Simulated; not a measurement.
# MnZn7S8, PBE +U: a self-consistent calculation at fixed positions

Program: an electronic-structure code (development build), plane waves with its own PAW datasets. The cell is a crystal's, with a point defect. It was generated, and needn't be a real material.

## Input

Lengths are in Å, energies in eV and positions fractional. Keys for the starting density, mixing and convergence are left out.

```yaml
crystal:
  lattice:
    - [0.0, 5.37961181, 5.37961181]
    - [5.37961181, 0.0, 5.37961181]
    - [5.37961181, 5.37961181, 0.0]
  atoms:
    - { symbol: Mn, position: [0.0, 0.0, 0.0], spin: 3.0 }
    - { symbol: Zn, position: [0.0, 0.0, 0.5] }
    - { symbol: Zn, position: [0.0, 0.5, 0.0] }
    - { symbol: Zn, position: [0.0, 0.5, 0.5] }
    - { symbol: Zn, position: [0.5, 0.0, 0.0] }
    - { symbol: Zn, position: [0.5, 0.0, 0.5] }
    - { symbol: Zn, position: [0.5, 0.5, 0.0] }
    - { symbol: Zn, position: [0.5, 0.5, 0.5] }
    - { symbol: S, position: [0.131459867, 0.131459867, 0.131459867] }
    - { symbol: S, position: [0.131459867, 0.131459867, 0.605620399] }
    - { symbol: S, position: [0.131459867, 0.605620399, 0.131459867] }
    - { symbol: S, position: [0.125, 0.625, 0.625] }
    - { symbol: S, position: [0.605620399, 0.131459867, 0.131459867] }
    - { symbol: S, position: [0.625, 0.125, 0.625] }
    - { symbol: S, position: [0.625, 0.625, 0.125] }
    - { symbol: S, position: [0.625, 0.625, 0.625] }
kpoints:
  mp_grid: { grid: [3, 3, 3], shift: [0.0, 0.0, 0.0] }
magnetization:
  spin_polarized: true
scf:
  occupations: { method: fermi_dirac }
hamiltonian:
  pseudopotentials: { kind: paw }
  xc: pbe
  hubbard:
    projectors: all-electron-ortho-atomic
    sites: [{ species: Mn, l: d, u_eff: 5.25 }]
basis:
  ecutwfc: 420
total_charge: 2
```

## Result

- Free energy: -34371.7783 eV per cell, -2148.2361 eV per atom (its zero depends on the PAW datasets)
- Energy extrapolated to zero smearing: -34371.6854 eV per cell
- Valence electrons: 145
- k-points at the start of the run: 4
- Spin: collinear
- Total spin moment of the cell: about 4.2 μB

Electrons near each atom are the smooth valence density's integral over a sphere (radii in Å: Mn 1.40, Zn 1.40, S 1.32). The spheres may overlap, only waves up to 11 Å⁻¹ are summed, and the values aren't ionic charges. The spin moments are the program's own, from other spheres that don't overlap.

| Atom | Electrons | Spin moment, μB |
|---|---|---|
| Mn 1 | 13.96 | 4.33 |
| Zn 2 | 11.49 | -0.01 |
| Zn 3 | 11.49 | -0.01 |
| Zn 4 | 11.49 | -0.01 |
| Zn 5 | 11.49 | -0.01 |
| Zn 6 | 11.49 | -0.01 |
| Zn 7 | 11.49 | -0.01 |
| Zn 8 | 11.45 | 0.00 |
| S 9 | 5.41 | -0.10 |
| S 10 | 5.41 | -0.10 |
| S 11 | 5.41 | -0.10 |
| S 12 | 5.37 | 0.00 |
| S 13 | 5.41 | -0.10 |
| S 14 | 5.37 | 0.00 |
| S 15 | 5.37 | 0.00 |
| S 16 | 5.37 | 0.00 |

Eigenvalues of the Hubbard occupation matrices (spin up; spin down):

- Mn 1 3d: 0.98 0.98 0.98 1.00 1.00; 0.02 0.02 0.07 0.07 0.07

Long-wave Fourier components of the smooth valence density, as its integral over the cell times exp(-iG·r), in electrons:

| h k l | d, Å | Re | Im |
|---|---|---|---|
| 0 0 1 | 6.212 | 1.75 | -0.88 |
| 0 1 0 | 6.212 | 1.75 | -0.88 |
| 1 0 0 | 6.212 | 1.75 | -0.88 |
| 1 1 1 | 6.212 | 1.75 | 0.88 |
| 0 1 1 | 5.380 | 0.98 | 0.00 |
| 1 0 1 | 5.380 | 0.98 | 0.00 |
| 1 1 0 | 5.380 | 0.98 | 0.00 |
| 0 1 -1 | 3.804 | 2.26 | 0.00 |
| 1 0 -1 | 3.804 | 2.26 | 0.00 |
| 1 1 2 | 3.804 | 2.26 | 0.00 |
| 1 -1 0 | 3.804 | 2.26 | 0.00 |
| 1 2 1 | 3.804 | 2.26 | 0.00 |
| 2 1 1 | 3.804 | 2.26 | 0.00 |
| 0 1 2 | 3.244 | 1.87 | 0.22 |

This state isn't known to be the ground state.
